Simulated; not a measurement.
# H2Rh2S2KNi2, r2SCAN: a self-consistent calculation at fixed positions

Program: an electronic-structure code (development build), plane waves with its own PAW datasets. The cell is a stack of two films. It was generated, and needn't be a real material.

## Input

Lengths are in Å, energies in eV and positions fractional. Keys for the starting density, mixing and convergence are left out.

```yaml
crystal:
  lattice:
    - [3.355903, 0.012621, -0.01503]
    - [-0.0135, -3.556383, 0.044484]
    - [-0.049794, -0.137777, 11.00785]
  atoms:
    - { symbol: H, position: [0.229401, 0.03944, 0.0473] }
    - { symbol: Rh, position: [0.749503, 0.02327, 0.195373] }
    - { symbol: Rh, position: [0.672111, 0.499762, 0.055986] }
    - { symbol: H, position: [0.354046, 0.464631, 0.207798] }
    - { symbol: S, position: [0.276828, 0.064579, 0.387904] }
    - { symbol: S, position: [0.735988, 0.591261, 0.704075] }
    - { symbol: K, position: [0.160105, 0.046435, 0.874863] }
    - { symbol: Ni, position: [0.219325, 0.560995, 0.516911] }
    - { symbol: Ni, position: [0.674712, 0.023924, 0.531927] }
kpoints:
  mp_grid: { grid: [5, 5, 2], shift: [0.0, 0.0, 0.5] }
magnetization:
  spin_polarized: false
scf:
  occupations: { method: fermi_dirac, width: 0.0738 }
  lower_state_search: "off"
hamiltonian:
  pseudopotentials: { kind: paw }
  xc: r2scan
basis:
  ecutwfc: 500
```

## Result

- Free energy: -27902.7663 eV per cell, -3100.3074 eV per atom (its zero depends on the PAW datasets)
- Energy extrapolated to zero smearing: -27902.6790 eV per cell
- Valence electrons: 93
- k-points at the start of the run: 25
- Spin: not polarised

Electrons near each atom are the smooth valence density's integral over a sphere (radii in Å: H 0.66, Rh 1.40, S 1.32, K 1.40, Ni 1.38). The spheres may overlap, only waves up to 11 Å⁻¹ are summed, and the values aren't ionic charges.

| Atom | Electrons |
|---|---|
| H 1 | 0.56 |
| Rh 2 | 16.23 |
| Rh 3 | 16.35 |
| H 4 | 0.53 |
| S 5 | 5.53 |
| S 6 | 5.23 |
| K 7 | 8.03 |
| Ni 8 | 17.78 |
| Ni 9 | 17.94 |

Long-wave Fourier components of the smooth valence density, as its integral over the cell times exp(-iG·r), in electrons:

| h k l | d, Å | Re | Im |
|---|---|---|---|
| 0 0 1 | 11.005 | -12.6 | -9.10 |
| 0 0 2 | 5.503 | 27.7 | -20.3 |
| 0 0 3 | 3.668 | -30.5 | 7.20 |
| 0 1 0 | 3.555 | 6.43 | 0.00 |
| 0 1 1 | 3.408 | -8.25 | -10.4 |
| 0 1 -1 | 3.359 | -1.72 | 0.73 |
| 1 0 0 | 3.356 | -7.51 | 14.7 |
| 1 0 -1 | 3.218 | -9.84 | 8.55 |
| 1 0 1 | 3.202 | 12.0 | 15.2 |
| 0 1 2 | 3.021 | -10.7 | 8.90 |
| 0 1 -2 | 2.953 | -15.2 | -2.81 |
| 1 0 -2 | 2.876 | -27.7 | -12.9 |
| 1 0 2 | 2.854 | 15.0 | 2.11 |
| 0 0 4 | 2.751 | 19.2 | -12.1 |

This state isn't known to be the ground state.
